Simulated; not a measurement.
# O16Al4La4Lu4I4, a composed functional: a self-consistent calculation at fixed positions

Program: an electronic-structure code (development build), plane waves with its own PAW datasets. The cell is a stack of two films. It was generated, and needn't be a real material.

## Input

Lengths are in Å, energies in eV and positions fractional. Keys for the starting density, mixing and convergence are left out.

```yaml
crystal:
  lattice:
    - [3.72294, -0.021983, 0.020283]
    - [-0.021983, 3.716144, 0.003957]
    - [0.178824, 0.034886, 32.812381]
  atoms:
    - { symbol: O, position: [0.998419, 0.702229, 0.027943] }
    - { symbol: O, position: [0.001858, 0.689578, 0.139396] }
    - { symbol: O, position: [0.017132, 0.704284, 0.250518] }
    - { symbol: O, position: [0.998503, 0.699893, 0.361783] }
    - { symbol: O, position: [0.497843, 0.690309, 0.082827] }
    - { symbol: O, position: [0.508292, 0.702454, 0.194765] }
    - { symbol: O, position: [0.508731, 0.693852, 0.30691] }
    - { symbol: O, position: [0.504576, 0.693865, 0.417321] }
    - { symbol: O, position: [0.004716, 0.195269, 0.083327] }
    - { symbol: O, position: [0.007581, 0.205389, 0.194762] }
    - { symbol: O, position: [0.001665, 0.193069, 0.305087] }
    - { symbol: O, position: [0.998468, 0.204093, 0.417363] }
    - { symbol: Al, position: [0.003734, 0.698302, 0.083295] }
    - { symbol: Al, position: [0.0013, 0.698279, 0.195193] }
    - { symbol: Al, position: [0.993306, 0.701679, 0.305924] }
    - { symbol: Al, position: [0.999984, 0.695471, 0.416714] }
    - { symbol: La, position: [0.502917, 0.205118, 0.027809] }
    - { symbol: La, position: [0.506284, 0.205617, 0.138354] }
    - { symbol: La, position: [0.496567, 0.198165, 0.249606] }
    - { symbol: La, position: [0.511135, 0.186251, 0.361446] }
    - { symbol: Lu, position: [0.423969, 0.696754, 0.553857] }
    - { symbol: Lu, position: [0.419665, 0.696186, 0.827782] }
    - { symbol: Lu, position: [0.909069, 0.197045, 0.617585] }
    - { symbol: Lu, position: [0.920113, 0.184912, 0.892053] }
    - { symbol: I, position: [0.903749, 0.187661, 0.496865] }
    - { symbol: I, position: [0.918468, 0.199447, 0.772493] }
    - { symbol: I, position: [0.419996, 0.695607, 0.672379] }
    - { symbol: I, position: [0.414763, 0.688569, 0.947687] }
    - { symbol: O, position: [0.411229, 0.190364, 0.584734] }
    - { symbol: O, position: [0.420705, 0.195348, 0.859666] }
    - { symbol: O, position: [0.914104, 0.691646, 0.585039] }
    - { symbol: O, position: [0.914284, 0.695009, 0.858652] }
kpoints:
  mp_grid: { grid: [5, 5, 1], shift: [0.5, 0.5, 0.5] }
magnetization:
  spin_polarized: false
scf:
  occupations: { method: gaussian, width: 0.0988 }
  lower_state_search: "off"
hamiltonian:
  pseudopotentials: { kind: paw }
  xc:
    exchange: { pbe: { weight: 1.0, kappa: 0.523, mu: 0.2539 } }
    correlation: lyp
basis:
  ecutwfc: 420
```

## Result

- Free energy: -125496.4629 eV per cell, -3921.7645 eV per atom (its zero depends on the PAW datasets)
- Energy extrapolated to zero smearing: -125496.4452 eV per cell
- Valence electrons: 320
- k-points at the start of the run: 13
- Spin: not polarised

Electrons near each atom are the smooth valence density's integral over a sphere (radii in Å: O 0.95, Al 1.40, La 1.40, Lu 1.40, I 1.40). The spheres may overlap, only waves up to 11 Å⁻¹ are summed, and the values aren't ionic charges.

| Atom | Electrons |
|---|---|
| O 1 | 5.76 |
| O 2 | 5.89 |
| O 3 | 5.91 |
| O 4 | 5.90 |
| O 5 | 5.89 |
| O 6 | 5.89 |
| O 7 | 5.89 |
| O 8 | 5.77 |
| O 9 | 5.88 |
| O 10 | 5.89 |
| O 11 | 5.88 |
| O 12 | 5.79 |
| Al 13 | 4.70 |
| Al 14 | 4.70 |
| Al 15 | 4.71 |
| Al 16 | 4.06 |
| La 17 | 8.23 |
| La 18 | 8.28 |
| La 19 | 8.28 |
| La 20 | 8.28 |
| Lu 21 | 23.29 |
| Lu 22 | 23.28 |
| Lu 23 | 23.23 |
| Lu 24 | 23.25 |
| I 25 | 15.22 |
| I 26 | 15.21 |
| I 27 | 15.23 |
| I 28 | 15.28 |
| O 29 | 5.88 |
| O 30 | 5.88 |
| O 31 | 5.88 |
| O 32 | 5.88 |

Long-wave Fourier components of the smooth valence density, as its integral over the cell times exp(-iG·r), in electrons:

| h k l | d, Å | Re | Im |
|---|---|---|---|
| 0 0 1 | 32.811 | -3.53 | 26.2 |
| 0 0 2 | 16.405 | 6.46 | 1.90 |
| 0 0 3 | 10.937 | -27.0 | 49.3 |
| 0 0 4 | 8.203 | -48.7 | -40.6 |
| 0 0 5 | 6.562 | 14.9 | -12.2 |
| 0 0 6 | 5.468 | -5.77 | -9.44 |
| 0 0 7 | 4.687 | -1.09 | 0.20 |
| 0 0 8 | 4.101 | -3.47 | -8.22 |
| 1 0 0 | 3.723 | 0.69 | 2.78 |
| 0 1 0 | 3.716 | -0.13 | 2.30 |
| 1 0 1 | 3.703 | -4.42 | -9.00 |
| 1 0 -1 | 3.694 | -3.69 | -2.62 |
| 0 1 1 | 3.693 | -2.39 | 5.73 |
| 0 1 -1 | 3.691 | -2.93 | 4.51 |

This state isn't known to be the ground state.
